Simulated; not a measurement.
# H4Sb4Au4, r2SCAN with spin-orbit coupling: a self-consistent calculation at fixed positions

Program: an electronic-structure code (development build), plane waves with its own PAW datasets. The cell is a known structure type with other elements put in, at an estimated volume. It was generated, and needn't be a real material.

## Input

Lengths are in Å, energies in eV and positions fractional. Keys for the starting density, mixing and convergence are left out.

```yaml
crystal:
  lattice:
    - [4.072509, 0.0, 0.0]
    - [-2.03625, 3.526899, 0.0]
    - [0.0, 0.0, 14.682474]
  atoms:
    - { symbol: H, position: [0.0, 0.0, 0.0] }
    - { symbol: H, position: [0.0, 0.0, 0.5] }
    - { symbol: Sb, position: [0.33333, 0.66667, 0.11244] }
    - { symbol: Sb, position: [0.66667, 0.33333, 0.61244] }
    - { symbol: Sb, position: [0.33333, 0.66667, 0.38756] }
    - { symbol: Sb, position: [0.66667, 0.33333, 0.88756] }
    - { symbol: Au, position: [0.66667, 0.33333, 0.15846] }
    - { symbol: Au, position: [0.33333, 0.66667, 0.65846] }
    - { symbol: Au, position: [0.66667, 0.33333, 0.34154] }
    - { symbol: Au, position: [0.33333, 0.66667, 0.84154] }
    - { symbol: H, position: [0.0, 0.0, 0.25] }
    - { symbol: H, position: [0.0, 0.0, 0.75] }
kpoints:
  mp_grid: { grid: [5, 5, 2], shift: [0.0, 0.0, 0.0] }
magnetization:
  noncollinear: true
  spin_orbit: true
scf:
  occupations: { method: methfessel_paxton, width: 0.038 }
hamiltonian:
  pseudopotentials: { kind: paw_fr }
  xc: r2scan
basis:
  ecutwfc: 500
```

## Result

- Free energy: -78558.8199 eV per cell, -6546.5683 eV per atom (its zero depends on the PAW datasets)
- Energy extrapolated to zero smearing: -78558.8193 eV per cell
- Valence electrons: 140
- k-points at the start of the run: 10
- Spin: spinor wavefunctions, with every site's spin moment under 0.01 μB

Electrons near each atom are the smooth valence density's integral over a sphere (radii in Å: H 0.66, Sb 1.40, Au 1.40). The spheres may overlap, only waves up to 11 Å⁻¹ are summed, and the values aren't ionic charges.

| Atom | Electrons |
|---|---|
| H 1 | 0.51 |
| H 2 | 0.51 |
| Sb 3 | 13.33 |
| Sb 4 | 13.33 |
| Sb 5 | 13.33 |
| Sb 6 | 13.33 |
| Au 7 | 18.26 |
| Au 8 | 18.26 |
| Au 9 | 18.26 |
| Au 10 | 18.26 |
| H 11 | 0.47 |
| H 12 | 0.47 |

Long-wave Fourier components of the smooth valence density, as its integral over the cell times exp(-iG·r), in electrons:

| h k l | d, Å | Re | Im |
|---|---|---|---|
| 0 0 2 | 7.341 | -19.8 | 0.00 |
| 0 0 4 | 3.671 | -72.1 | 0.00 |
| 0 1 0 | 3.527 | -43.3 | 0.00 |
| 1 0 0 | 3.527 | -43.3 | 0.00 |
| 1 -1 0 | 3.527 | -43.3 | 0.00 |
| 0 1 1 | 3.429 | -15.9 | 0.00 |
| 0 1 -1 | 3.429 | 15.9 | 0.00 |
| 1 0 1 | 3.429 | 15.9 | 0.00 |
| 1 0 -1 | 3.429 | -15.9 | 0.00 |
| 1 -1 1 | 3.429 | -15.9 | 0.00 |
| 1 -1 -1 | 3.429 | 15.9 | 0.00 |
| 0 1 2 | 3.179 | 7.18 | 0.00 |
| 0 1 -2 | 3.179 | 7.18 | 0.00 |
| 1 0 2 | 3.179 | 7.18 | 0.00 |

A later search on this cell and these settings reached a state 2.5 meV per atom lower, so the state above isn't the ground state.
